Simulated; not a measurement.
# Pb2CoTeO6, PBE +U: a self-consistent calculation at fixed positions

Program: an electronic-structure code (development build), plane waves with its own PAW datasets. The cell is strained, with displaced atoms. It was generated, and needn't be a real material.

## Input

Lengths are in Å, energies in eV and positions fractional. Keys for the starting density, mixing and convergence are left out.

```yaml
crystal:
  lattice:
    - [-2.844899, 2.841134, 4.009981]
    - [2.866147, -2.838674, 4.023269]
    - [2.864714, 2.858489, -4.00824]
  atoms:
    - { symbol: Pb, position: [0.286356, 0.731923, 0.501241] }
    - { symbol: Pb, position: [0.727796, 0.257004, 0.472937] }
    - { symbol: Co, position: [0.05346, 0.986702, 0.023604] }
    - { symbol: Te, position: [0.506288, 0.481684, 0.955422] }
    - { symbol: O, position: [0.299465, 0.273079, 0.54755] }
    - { symbol: O, position: [0.320437, 0.706716, 0.012045] }
    - { symbol: O, position: [0.714859, 0.725337, 0.435195] }
    - { symbol: O, position: [0.737231, 0.278077, 0.981763] }
    - { symbol: O, position: [0.33039, 0.302897, 0.051986] }
    - { symbol: O, position: [0.729515, 0.73534, 0.001157] }
kpoints:
  mp_grid: { grid: [4, 4, 5], shift: [0.5, 0.5, 0.5] }
magnetization:
  spin_polarized: true
scf:
  occupations: { method: fermi_dirac, width: 0.0149 }
hamiltonian:
  pseudopotentials: { kind: paw }
  xc: pbe
  hubbard:
    projectors: all-electron-ortho-atomic
    sites: [{ species: Co, l: d, u_eff: 3.81 }]
basis:
  ecutwfc: 420
```

## Result

- Free energy: -39311.7781 eV per cell, -3931.1778 eV per atom (its zero depends on the PAW datasets)
- Energy extrapolated to zero smearing: -39311.7781 eV per cell
- Valence electrons: 97
- k-points at the start of the run: 40
- Spin: collinear
- Total spin moment of the cell: about 3.0 μB

Electrons near each atom are the smooth valence density's integral over a sphere (radii in Å: Pb 1.40, Co 1.39, Te 1.40, O 0.95). The spheres may overlap, only waves up to 11 Å⁻¹ are summed, and the values aren't ionic charges. The spin moments are the program's own, from other spheres that don't overlap.

| Atom | Electrons | Spin moment, μB |
|---|---|---|
| Pb 1 | 11.74 | 0.00 |
| Pb 2 | 11.79 | 0.00 |
| Co 3 | 15.82 | 2.62 |
| Te 4 | 17.69 | 0.00 |
| O 5 | 6.01 | 0.02 |
| O 6 | 5.97 | 0.03 |
| O 7 | 5.69 | 0.04 |
| O 8 | 5.84 | 0.02 |
| O 9 | 5.79 | 0.03 |
| O 10 | 5.87 | 0.03 |

Eigenvalues of the Hubbard occupation matrices (spin up; spin down):

- Co 3 3d: 1.00 1.00 1.00 1.00 1.00; 0.05 0.09 0.11 0.99 0.99

Long-wave Fourier components of the smooth valence density, as its integral over the cell times exp(-iG·r), in electrons:

| h k l | d, Å | Re | Im |
|---|---|---|---|
| 0 1 0 | 4.677 | -5.47 | -0.01 |
| 1 0 -1 | 4.654 | 0.28 | 1.22 |
| 1 0 0 | 4.650 | -11.0 | -2.75 |
| 0 1 -1 | 4.647 | -0.54 | 5.02 |
| 0 0 1 | 4.055 | 16.5 | -2.46 |
| 1 -1 0 | 4.027 | 17.2 | -5.08 |
| 1 1 -1 | 4.017 | 17.0 | -3.24 |
| 1 -1 -1 | 2.865 | 25.7 | -5.41 |
| 1 1 0 | 2.860 | 28.0 | -1.03 |
| 1 -1 1 | 2.850 | 25.3 | -5.87 |
| 0 2 -1 | 2.849 | 26.7 | 2.82 |
| 1 1 -2 | 2.848 | 25.3 | -6.43 |
| 2 0 -1 | 2.839 | 25.4 | -8.04 |
| 0 1 1 | 2.449 | 3.87 | -2.67 |

This state isn't known to be the ground state.
